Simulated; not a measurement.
# Yb4Ni4Sn4, r2SCAN: a self-consistent calculation at fixed positions

Program: an electronic-structure code (development build), plane waves with its own PAW datasets. The cell is strained, with displaced atoms. It was generated, and needn't be a real material.

## Input

Lengths are in Å, energies in eV and positions fractional. Keys for the starting density, mixing and convergence are left out.

```yaml
crystal:
  lattice:
    - [7.186524, 0.153701, 0.092063]
    - [0.097295, 4.461725, 0.039888]
    - [0.100697, 0.068923, 7.709434]
  atoms:
    - { symbol: Yb, position: [0.038909, 0.29856, 0.72206] }
    - { symbol: Yb, position: [0.514058, 0.769825, 0.218785] }
    - { symbol: Yb, position: [0.520194, 0.191001, 0.798038] }
    - { symbol: Yb, position: [0.009188, 0.729862, 0.273] }
    - { symbol: Ni, position: [0.195917, 0.205729, 0.109985] }
    - { symbol: Ni, position: [0.284462, 0.74919, 0.634705] }
    - { symbol: Ni, position: [0.718642, 0.27939, 0.436227] }
    - { symbol: Ni, position: [0.789648, 0.801055, 0.902506] }
    - { symbol: Sn, position: [0.282452, 0.268811, 0.438075] }
    - { symbol: Sn, position: [0.164977, 0.802795, 0.913139] }
    - { symbol: Sn, position: [0.817012, 0.234021, 0.094384] }
    - { symbol: Sn, position: [0.711648, 0.751378, 0.565126] }
kpoints:
  mp_grid: { grid: [3, 4, 3], shift: [0.0, 0.5, 0.5] }
magnetization:
  spin_polarized: false
scf:
  occupations: { method: fermi_dirac }
  lower_state_search: standard
hamiltonian:
  pseudopotentials: { kind: paw }
  xc: r2scan
basis:
  ecutwfc: 500
```

## Result

- Free energy: -102763.7625 eV per cell, -8563.6469 eV per atom (its zero depends on the PAW datasets)
- Energy extrapolated to zero smearing: -102763.4596 eV per cell
- Valence electrons: 224
- k-points at the start of the run: 18
- Spin: not polarised

Electrons near each atom are the smooth valence density's integral over a sphere (radii in Å: Yb 1.40, Ni 1.38, Sn 1.40). The spheres may overlap, only waves up to 11 Å⁻¹ are summed, and the values aren't ionic charges.

| Atom | Electrons |
|---|---|
| Yb 1 | 22.20 |
| Yb 2 | 22.02 |
| Yb 3 | 22.05 |
| Yb 4 | 22.11 |
| Ni 5 | 17.72 |
| Ni 6 | 17.77 |
| Ni 7 | 17.72 |
| Ni 8 | 17.69 |
| Sn 9 | 12.47 |
| Sn 10 | 12.66 |
| Sn 11 | 12.48 |
| Sn 12 | 12.55 |

Long-wave Fourier components of the smooth valence density, as its integral over the cell times exp(-iG·r), in electrons:

| h k l | d, Å | Re | Im |
|---|---|---|---|
| 0 0 1 | 7.707 | 1.93 | 4.15 |
| 1 0 0 | 7.180 | 8.49 | -0.81 |
| 1 0 1 | 5.321 | 14.4 | -2.91 |
| 1 0 -1 | 5.188 | 5.09 | 1.91 |
| 0 1 0 | 4.458 | 10.9 | 1.52 |
| 0 1 1 | 3.888 | 36.1 | 6.73 |
| 1 1 0 | 3.862 | -14.6 | -1.29 |
| 0 0 2 | 3.853 | -29.4 | -3.12 |
| 0 1 -1 | 3.831 | 0.21 | -0.73 |
| 1 -1 0 | 3.717 | -8.22 | 1.22 |
| 2 0 0 | 3.590 | -10.4 | -21.9 |
| 1 1 1 | 3.493 | -20.3 | -1.23 |
| 1 0 2 | 3.432 | -26.5 | 11.3 |
| 1 1 -1 | 3.414 | -1.97 | 5.30 |

This state isn't known to be the ground state.
